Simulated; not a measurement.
# Hg2CuHf, a composed functional: a self-consistent calculation at fixed positions

Program: an electronic-structure code (development build), plane waves with its own PAW datasets. The cell is strained, with displaced atoms. It was generated, and needn't be a real material.

## Input

Lengths are in Å, energies in eV and positions fractional. Keys for the starting density, mixing and convergence are left out.

```yaml
crystal:
  lattice:
    - [0.032351, 3.615828, 3.520279]
    - [3.595892, 0.011212, 3.541418]
    - [3.603091, 3.644166, 0.004014]
  atoms:
    - { symbol: Hg, position: [0.973014, 0.106105, 0.050323] }
    - { symbol: Hg, position: [0.784559, 0.651311, 0.879952] }
    - { symbol: Cu, position: [0.517707, 0.540814, 0.612456] }
    - { symbol: Hf, position: [0.325806, 0.292385, 0.207331] }
kpoints:
  mp_grid: { grid: [3, 3, 3], shift: [0, 0, 0] }
magnetization:
  spin_polarized: false
scf:
  occupations: { method: fermi_dirac, width: 0.0835 }
hamiltonian:
  pseudopotentials: { kind: paw }
  xc:
    exchange: pbe
    correlation: pbe
    exx: [{ coeff: 0.264, omega: 0.836 }, { coeff: 0.073 }]
basis:
  ecutwfc: 420
```

## Result

The hybrid ran on the mesh above. Its free energy and density were then corrected to a 5×4×4 mesh, by adding the change that a PBE run showed between the two meshes.

- Free energy: -49972.8763 eV per cell, -12493.2191 eV per atom (its zero depends on the PAW datasets)
- Valence electrons: 85
- k-points at the start of the run: 14
- Spin: not polarised

Electrons near each atom are the smooth valence density's integral over a sphere (radii in Å: Hg 1.40, Cu 1.40, Hf 1.40). The spheres may overlap, only waves up to 11 Å⁻¹ are summed, and the values aren't ionic charges.

| Atom | Electrons |
|---|---|
| Hg 1 | 18.99 |
| Hg 2 | 18.88 |
| Cu 3 | 18.40 |
| Hf 4 | 23.77 |

Long-wave Fourier components of the smooth valence density, as its integral over the cell times exp(-iG·r), in electrons:

| h k l | d, Å | Re | Im |
|---|---|---|---|
| 1 1 1 | 4.150 | 5.92 | 7.33 |
| 0 0 1 | 4.143 | 18.9 | -3.27 |
| 0 1 0 | 4.133 | -18.1 | -12.5 |
| 1 0 0 | 4.100 | -7.23 | 1.29 |
| 1 0 1 | 3.624 | -1.24 | 2.61 |
| 0 1 1 | 3.583 | -16.3 | -22.1 |
| 1 1 0 | 3.529 | 0.10 | -4.91 |
| 1 1 2 | 2.562 | 20.4 | -36.1 |
| 0 1 -1 | 2.534 | 36.4 | 4.94 |
| 1 -1 0 | 2.534 | 42.3 | -1.26 |
| 1 2 1 | 2.523 | 25.7 | -31.6 |
| 2 1 1 | 2.522 | 30.7 | -37.2 |
| 1 0 -1 | 2.505 | 39.9 | 8.06 |
| 1 0 2 | 2.186 | -1.87 | 24.1 |

This state isn't known to be the ground state.
